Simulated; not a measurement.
# Eu4H8, PBE: a self-consistent calculation at fixed positions

Program: an electronic-structure code (development build), plane waves with its own PAW datasets. The cell is strained, with displaced atoms. It was generated, and needn't be a real material.

## Input

Lengths are in Å, energies in eV and positions fractional. Keys for the starting density, mixing and convergence are left out.

```yaml
crystal:
  lattice:
    - [6.118904, 0.039291, -0.040419]
    - [0.023906, 3.852756, 0.03142]
    - [-0.046619, 0.059563, 7.183609]
  atoms:
    - { symbol: Eu, position: [0.257008, 0.248366, 0.387423] }
    - { symbol: Eu, position: [0.234371, 0.754453, 0.889441] }
    - { symbol: Eu, position: [0.760684, 0.250047, 0.115564] }
    - { symbol: Eu, position: [0.741866, 0.756151, 0.61219] }
    - { symbol: H, position: [0.028792, 0.254895, 0.675537] }
    - { symbol: H, position: [0.473993, 0.762609, 0.185774] }
    - { symbol: H, position: [0.531479, 0.251786, 0.819805] }
    - { symbol: H, position: [0.975329, 0.732462, 0.327266] }
    - { symbol: H, position: [0.151966, 0.249253, 0.074638] }
    - { symbol: H, position: [0.356432, 0.751464, 0.573721] }
    - { symbol: H, position: [0.642195, 0.249249, 0.427894] }
    - { symbol: H, position: [0.858909, 0.75129, 0.927713] }
kpoints:
  mp_grid: { grid: [3, 5, 3], shift: [0.0, 0.5, 0.5] }
magnetization:
  spin_polarized: false
scf:
  occupations: { method: fermi_dirac }
  lower_state_search: "off"
hamiltonian:
  pseudopotentials: { kind: paw }
  xc: pbe
basis:
  ecutwfc: 420
```

## Result

- Free energy: -35172.6747 eV per cell, -2931.0562 eV per atom (its zero depends on the PAW datasets)
- Energy extrapolated to zero smearing: -35171.0542 eV per cell
- Valence electrons: 76
- k-points at the start of the run: 23
- Spin: not polarised

Electrons near each atom are the smooth valence density's integral over a sphere (radii in Å: Eu 1.40, H 0.66). The spheres may overlap, only waves up to 11 Å⁻¹ are summed, and the values aren't ionic charges.

| Atom | Electrons |
|---|---|
| Eu 1 | 14.72 |
| Eu 2 | 14.71 |
| Eu 3 | 14.71 |
| Eu 4 | 14.71 |
| H 5 | 0.61 |
| H 6 | 0.60 |
| H 7 | 0.60 |
| H 8 | 0.61 |
| H 9 | 0.66 |
| H 10 | 0.66 |
| H 11 | 0.66 |
| H 12 | 0.66 |

Long-wave Fourier components of the smooth valence density, as its integral over the cell times exp(-iG·r), in electrons:

| h k l | d, Å | Re | Im |
|---|---|---|---|
| 0 0 1 | 7.182 | -0.19 | -0.40 |
| 1 0 0 | 6.118 | 0.98 | -0.01 |
| 1 0 -1 | 4.688 | 3.06 | -0.47 |
| 1 0 1 | 4.627 | 3.02 | -0.04 |
| 0 1 0 | 3.852 | 0.86 | -0.03 |
| 0 0 2 | 3.591 | 6.91 | -0.06 |
| 0 1 1 | 3.418 | -26.6 | 0.56 |
| 0 1 -1 | 3.372 | 26.1 | -0.21 |
| 1 1 0 | 3.279 | -0.21 | 0.27 |
| 1 -1 0 | 3.241 | -0.14 | -0.32 |
| 1 0 -2 | 3.115 | -36.6 | -0.94 |
| 1 0 2 | 3.079 | 36.7 | -0.18 |
| 2 0 0 | 3.059 | -36.8 | -0.80 |
| 1 1 1 | 2.991 | 26.7 | -0.13 |

This state isn't known to be the ground state.
